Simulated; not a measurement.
# MgSi2Pt2, PBE: a self-consistent calculation at fixed positions

Program: an electronic-structure code (development build), plane waves with its own PAW datasets. The cell is a known structure type with other elements put in, then strained and with its atoms displaced. It was generated, and needn't be a real material.

## Input

Lengths are in Å, energies in eV and positions fractional. Keys for the starting density, mixing and convergence are left out.

```yaml
crystal:
  lattice:
    - [0.054472, 3.976844, -0.03877]
    - [3.940708, 0.054472, 0.008019]
    - [1.988085, 2.06161, -4.769175]
  atoms:
    - { symbol: Mg, position: [0.980304, 0.992105, 0.020112] }
    - { symbol: Si, position: [0.373522, 0.376026, 0.246021] }
    - { symbol: Si, position: [0.645465, 0.640615, 0.769649] }
    - { symbol: Pt, position: [0.795481, 0.224846, 0.451133] }
    - { symbol: Pt, position: [0.293837, 0.714457, 0.51017] }
kpoints:
  mp_grid: { grid: [5, 5, 4], shift: [0.0, 0.5, 0.5] }
magnetization:
  spin_polarized: false
scf:
  occupations: { method: fermi_dirac }
  lower_state_search: "off"
hamiltonian:
  pseudopotentials: { kind: paw }
  xc: pbe
basis:
  ecutwfc: 420
```

## Result

- Free energy: -28242.9810 eV per cell, -5648.5962 eV per atom (its zero depends on the PAW datasets)
- Energy extrapolated to zero smearing: -28242.9541 eV per cell
- Valence electrons: 54
- k-points at the start of the run: 50
- Spin: not polarised

Electrons near each atom are the smooth valence density's integral over a sphere (radii in Å: Mg 1.40, Si 1.40, Pt 1.40). The spheres may overlap, only waves up to 11 Å⁻¹ are summed, and the values aren't ionic charges.

| Atom | Electrons |
|---|---|
| Mg 1 | 8.95 |
| Si 2 | 4.70 |
| Si 3 | 4.16 |
| Pt 4 | 17.63 |
| Pt 5 | 17.52 |

Long-wave Fourier components of the smooth valence density, as its integral over the cell times exp(-iG·r), in electrons:

| h k l | d, Å | Re | Im |
|---|---|---|---|
| 0 0 1 | 4.753 | -19.6 | -4.58 |
| 1 0 1 | 3.693 | 9.43 | -0.44 |
| 0 1 0 | 3.645 | 4.49 | 0.32 |
| 1 0 0 | 3.642 | 5.50 | 1.06 |
| 0 1 1 | 3.634 | 1.26 | -1.53 |
| 1 1 1 | 2.838 | -11.7 | -0.64 |
| 1 -1 0 | 2.760 | -9.37 | 9.71 |
| 1 0 2 | 2.502 | 0.56 | -0.66 |
| 0 1 -1 | 2.474 | 10.8 | 1.37 |
| 0 1 2 | 2.464 | 12.1 | 1.04 |
| 1 0 -1 | 2.455 | 3.75 | 2.94 |
| 1 1 2 | 2.448 | 22.8 | 1.92 |
| 1 1 0 | 2.425 | 23.2 | -0.39 |
| 1 -1 1 | 2.405 | 22.0 | -6.08 |

This state isn't known to be the ground state.
